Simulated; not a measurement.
# Ir4Ge4KO2Pr, PBE: a self-consistent calculation at fixed positions

Program: an electronic-structure code (development build), plane waves with its own PAW datasets. The cell is a stack of two films. It was generated, and needn't be a real material.

## Input

Lengths are in Å, energies in eV and positions fractional. Keys for the starting density, mixing and convergence are left out.

```yaml
crystal:
  lattice:
    - [3.632445, 0.006833, -0.002489]
    - [0.013208, 6.997783, -0.025942]
    - [-0.006293, -0.033931, 9.183518]
  atoms:
    - { symbol: Ir, position: [0.167915, 0.769773, 0.312477] }
    - { symbol: Ir, position: [0.737395, 0.300113, 0.334761] }
    - { symbol: Ir, position: [0.567864, 0.189887, 0.038137] }
    - { symbol: Ir, position: [0.184646, 0.862545, 0.069937] }
    - { symbol: Ge, position: [0.216937, 0.12874, 0.455357] }
    - { symbol: Ge, position: [0.67925, 0.921361, 0.217494] }
    - { symbol: Ge, position: [0.752034, 0.603374, 0.523078] }
    - { symbol: Ge, position: [0.207922, 0.433114, 0.169486] }
    - { symbol: K, position: [0.074989, 0.402838, 0.791747] }
    - { symbol: O, position: [0.564499, 0.71408, 0.735701] }
    - { symbol: O, position: [0.606017, 0.132845, 0.799358] }
    - { symbol: Pr, position: [0.082237, 0.944714, 0.786001] }
kpoints:
  mp_grid: { grid: [5, 3, 2], shift: [0.5, 0.0, 0.0] }
magnetization:
  spin_polarized: false
scf:
  occupations: { method: fermi_dirac }
  lower_state_search: "off"
hamiltonian:
  pseudopotentials: { kind: paw }
  xc: pbe
basis:
  ecutwfc: 420
```

## Result

- Free energy: -74526.8666 eV per cell, -6210.5722 eV per atom (its zero depends on the PAW datasets)
- Energy extrapolated to zero smearing: -74526.6176 eV per cell
- Valence electrons: 158
- k-points at the start of the run: 16
- Spin: not polarised

Electrons near each atom are the smooth valence density's integral over a sphere (radii in Å: Ir 1.40, Ge 1.40, K 1.40, O 0.95, Pr 1.40). The spheres may overlap, only waves up to 11 Å⁻¹ are summed, and the values aren't ionic charges.

| Atom | Electrons |
|---|---|
| Ir 1 | 16.34 |
| Ir 2 | 16.05 |
| Ir 3 | 15.87 |
| Ir 4 | 16.38 |
| Ge 5 | 12.96 |
| Ge 6 | 14.04 |
| Ge 7 | 12.64 |
| Ge 8 | 12.99 |
| K 9 | 7.93 |
| O 10 | 5.53 |
| O 11 | 5.66 |
| Pr 12 | 10.58 |

Long-wave Fourier components of the smooth valence density, as its integral over the cell times exp(-iG·r), in electrons:

| h k l | d, Å | Re | Im |
|---|---|---|---|
| 0 0 1 | 9.183 | 5.01 | -34.9 |
| 0 1 0 | 6.998 | 17.3 | -2.12 |
| 0 1 -1 | 5.586 | 15.3 | -1.58 |
| 0 1 1 | 5.546 | 15.2 | -5.80 |
| 0 0 2 | 4.592 | -14.6 | 2.45 |
| 0 1 -2 | 3.852 | -10.8 | -14.3 |
| 0 1 2 | 3.826 | 12.1 | -7.47 |
| 1 0 0 | 3.632 | 2.35 | -6.09 |
| 0 2 0 | 3.499 | -13.0 | 11.8 |
| 1 0 -1 | 3.379 | -1.75 | -10.7 |
| 1 0 1 | 3.376 | -12.9 | -10.9 |
| 0 2 -1 | 3.278 | -18.6 | 13.0 |
| 0 2 1 | 3.261 | 25.1 | 34.5 |
| 1 1 0 | 3.229 | 4.33 | 4.77 |

This state isn't known to be the ground state.
